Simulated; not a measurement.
# CaNiO2, PBE +U: a self-consistent calculation at fixed positions

Program: an electronic-structure code (development build), plane waves with its own PAW datasets. The cell is a known structure type with other elements put in, then strained and with its atoms displaced. It was generated, and needn't be a real material.

## Input

Lengths are in Å, energies in eV and positions fractional. Keys for the starting density, mixing and convergence are left out.

```yaml
crystal:
  lattice:
    - [3.873796, -0.094382, 0.022523]
    - [-0.094382, 3.888322, 0.026839]
    - [0.018558, 0.022115, 3.075825]
  atoms:
    - { symbol: Ca, position: [0.472426, 0.491066, 0.460964] }
    - { symbol: Ni, position: [0.998305, 0.014634, 0.863383] }
    - { symbol: O, position: [0.979771, 0.563224, 0.965897] }
    - { symbol: O, position: [0.502282, 0.936154, 0.006783] }
kpoints:
  mp_grid: { grid: [5, 5, 6], shift: [0.0, 0.5, 0.5] }
magnetization:
  spin_polarized: false
scf:
  occupations: { method: fermi_dirac }
  lower_state_search: "off"
hamiltonian:
  pseudopotentials: { kind: paw }
  xc: pbe
  hubbard:
    projectors: all-electron-ortho-atomic
    sites: [{ species: Ni, l: d, u_eff: 1.96 }]
basis:
  ecutwfc: 420
```

## Result

- Free energy: -8791.9043 eV per cell, -2197.9761 eV per atom (its zero depends on the PAW datasets)
- Energy extrapolated to zero smearing: -8791.8933 eV per cell
- Valence electrons: 40
- k-points at the start of the run: 75
- Spin: not polarised

Electrons near each atom are the smooth valence density's integral over a sphere (radii in Å: Ca 1.40, Ni 1.38, O 0.95). The spheres may overlap, only waves up to 11 Å⁻¹ are summed, and the values aren't ionic charges.

| Atom | Electrons |
|---|---|
| Ca 1 | 8.66 |
| Ni 2 | 18.08 |
| O 3 | 5.68 |
| O 4 | 5.64 |

Eigenvalues of the Hubbard occupation matrices (for one spin):

- Ni 2 3d: 0.46 0.93 0.97 0.97 0.99

Long-wave Fourier components of the smooth valence density, as its integral over the cell times exp(-iG·r), in electrons:

| h k l | d, Å | Re | Im |
|---|---|---|---|
| 0 1 0 | 3.885 | 8.07 | 2.23 |
| 1 0 0 | 3.870 | 8.20 | -0.30 |
| 0 0 1 | 3.075 | 12.3 | 9.66 |
| 1 -1 0 | 2.811 | 10.7 | 1.56 |
| 1 1 0 | 2.677 | 9.92 | -0.36 |
| 0 1 1 | 2.429 | 12.8 | 11.7 |
| 1 0 1 | 2.422 | 11.7 | 12.5 |
| 0 1 -1 | 2.394 | 11.7 | -6.81 |
| 1 0 -1 | 2.393 | 12.4 | -9.69 |
| 1 -1 -1 | 2.076 | -1.85 | -6.75 |
| 1 -1 1 | 2.073 | -2.51 | 6.83 |
| 1 1 1 | 2.038 | -1.65 | 4.90 |
| 1 1 -1 | 2.001 | -2.77 | -8.33 |
| 0 2 0 | 1.942 | 17.6 | -1.58 |

This state isn't known to be the ground state.
